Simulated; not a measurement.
# SmS, BLYP: a self-consistent calculation at fixed positions

Program: an electronic-structure code (development build), plane waves with its own PAW datasets. The cell matches entry 1537773 of the Crystallography Open Database, at 0.995 times its volume per atom.

## Input

Lengths are in Å, energies in eV and positions fractional. Keys for the starting density, mixing and convergence are left out.

```yaml
crystal:
  lattice:
    - [0.0, 2.84541884, 2.84541884]
    - [2.84541884, 0.0, 2.84541884]
    - [2.84541884, 2.84541884, 0.0]
  atoms:
    - { symbol: Sm, position: [0.5, 0.5, 0.5] }
    - { symbol: S, position: [0.0, 0.0, 0.0] }
kpoints:
  mp_grid: { grid: [6, 6, 6], shift: [0.0, 0.0, 0.0] }
magnetization:
  spin_polarized: false
scf:
  occupations: { method: fermi_dirac, width: 0.035 }
  lower_state_search: "off"
hamiltonian:
  pseudopotentials: { kind: paw }
  xc: blyp
basis:
  ecutwfc: 420
```

## Result

- Free energy: -9171.5723 eV per cell, -4585.7861 eV per atom (its zero depends on the PAW datasets)
- Energy extrapolated to zero smearing: -9171.5355 eV per cell
- Valence electrons: 22
- k-points at the start of the run: 16
- Spin: not polarised

Electrons near each atom are the smooth valence density's integral over a sphere (radii in Å: Sm 1.40, S 1.32). The spheres may overlap, only waves up to 11 Å⁻¹ are summed, and the values aren't ionic charges.

| Atom | Electrons |
|---|---|
| Sm 1 | 13.78 |
| S 2 | 5.50 |

Long-wave Fourier components of the smooth valence density, as its integral over the cell times exp(-iG·r), in electrons:

| h k l | d, Å | Re | Im |
|---|---|---|---|
| 0 1 0 | 3.286 | -6.35 | 0.00 |
| 1 0 0 | 3.286 | -6.35 | 0.00 |
| 0 0 1 | 3.286 | -6.35 | 0.00 |
| 1 1 1 | 3.286 | -6.35 | 0.00 |
| 0 1 1 | 2.845 | 10.7 | 0.00 |
| 1 0 1 | 2.845 | 10.7 | 0.00 |
| 1 1 0 | 2.845 | 10.7 | 0.00 |
| 1 -1 0 | 2.012 | 6.00 | 0.00 |
| 0 1 -1 | 2.012 | 6.00 | 0.00 |
| 1 0 -1 | 2.012 | 6.00 | 0.00 |
| 1 2 1 | 2.012 | 6.00 | 0.00 |
| 2 1 1 | 2.012 | 6.00 | 0.00 |
| 1 1 2 | 2.012 | 6.00 | 0.00 |
| 0 2 1 | 1.716 | -3.51 | 0.00 |

A later search on this cell and these settings reached a state 69 meV per atom lower, so the state above isn't the ground state.
